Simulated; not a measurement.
# Tb2Li4, PBE +U: a self-consistent calculation at fixed positions

Program: an electronic-structure code (development build), plane waves with its own PAW datasets. The cell is a known structure type with other elements put in, at an estimated volume. It was generated, and needn't be a real material.

## Input

Lengths are in Å, energies in eV and positions fractional. Keys for the starting density, mixing and convergence are left out.

```yaml
crystal:
  lattice:
    - [1.97451535, 3.41996405, 0.0]
    - [5.92354606, -3.41996405, 0.0]
    - [0.0, 0.0, 3.92082357]
  atoms:
    - { symbol: Tb, position: [0.0, 0.0, 0.0] }
    - { symbol: Tb, position: [0.5, 0.5, 0.0] }
    - { symbol: Li, position: [0.0, 0.3333, 0.5] }
    - { symbol: Li, position: [0.5, 0.8333, 0.5] }
    - { symbol: Li, position: [0.49995, 0.16665, 0.5] }
    - { symbol: Li, position: [0.99995, 0.66665, 0.5] }
kpoints:
  mp_grid: { grid: [5, 3, 5], shift: [0.0, 0.5, 0.5] }
magnetization:
  spin_polarized: true
scf:
  occupations: { method: fermi_dirac }
hamiltonian:
  pseudopotentials: { kind: paw }
  xc: pbe
  hubbard:
    projectors: all-electron-ortho-atomic
    sites: [{ species: Tb, l: f, u_eff: 7.32 }]
basis:
  ecutwfc: 420
```

## Result

- Free energy: -20702.4886 eV per cell, -3450.4148 eV per atom (its zero depends on the PAW datasets)
- Energy extrapolated to zero smearing: -20702.3997 eV per cell
- Valence electrons: 50
- k-points at the start of the run: 24
- Spin: collinear
- Total spin moment of the cell: about 14.6 μB

Electrons near each atom are the smooth valence density's integral over a sphere (radii in Å: Tb 1.40, Li 1.40). The spheres may overlap, only waves up to 11 Å⁻¹ are summed, and the values aren't ionic charges. The spin moments are the program's own, from other spheres that don't overlap.

| Atom | Electrons | Spin moment, μB |
|---|---|---|
| Tb 1 | 16.73 | 6.38 |
| Tb 2 | 16.73 | 6.38 |
| Li 3 | 3.01 | 0.06 |
| Li 4 | 3.01 | 0.06 |
| Li 5 | 3.01 | 0.06 |
| Li 6 | 3.01 | 0.06 |

Long-wave Fourier components of the smooth valence density, as its integral over the cell times exp(-iG·r), in electrons:

| h k l | d, Å | Re | Im |
|---|---|---|---|
| 0 0 1 | 3.921 | 18.7 | 0.00 |
| 1 -1 0 | 3.420 | 21.2 | 0.00 |
| 0 2 0 | 3.420 | 21.2 | 0.00 |
| 1 1 0 | 3.420 | 21.1 | 0.00 |
| 1 -1 1 | 2.577 | 23.4 | 0.00 |
| 1 -1 -1 | 2.577 | 23.4 | 0.00 |
| 0 2 1 | 2.577 | 23.4 | 0.00 |
| 0 2 -1 | 2.577 | 23.4 | 0.00 |
| 1 1 1 | 2.577 | 23.4 | 0.00 |
| 1 1 -1 | 2.577 | 23.4 | 0.00 |
| 1 -3 0 | 1.974 | 20.9 | 0.00 |
| 2 0 0 | 1.974 | 20.9 | 0.00 |
| 1 3 0 | 1.974 | 20.9 | 0.00 |
| 0 0 2 | 1.960 | 20.7 | 0.00 |

This state isn't known to be the ground state. An open f shell has many self-consistent states, and a run often ends in a higher one.
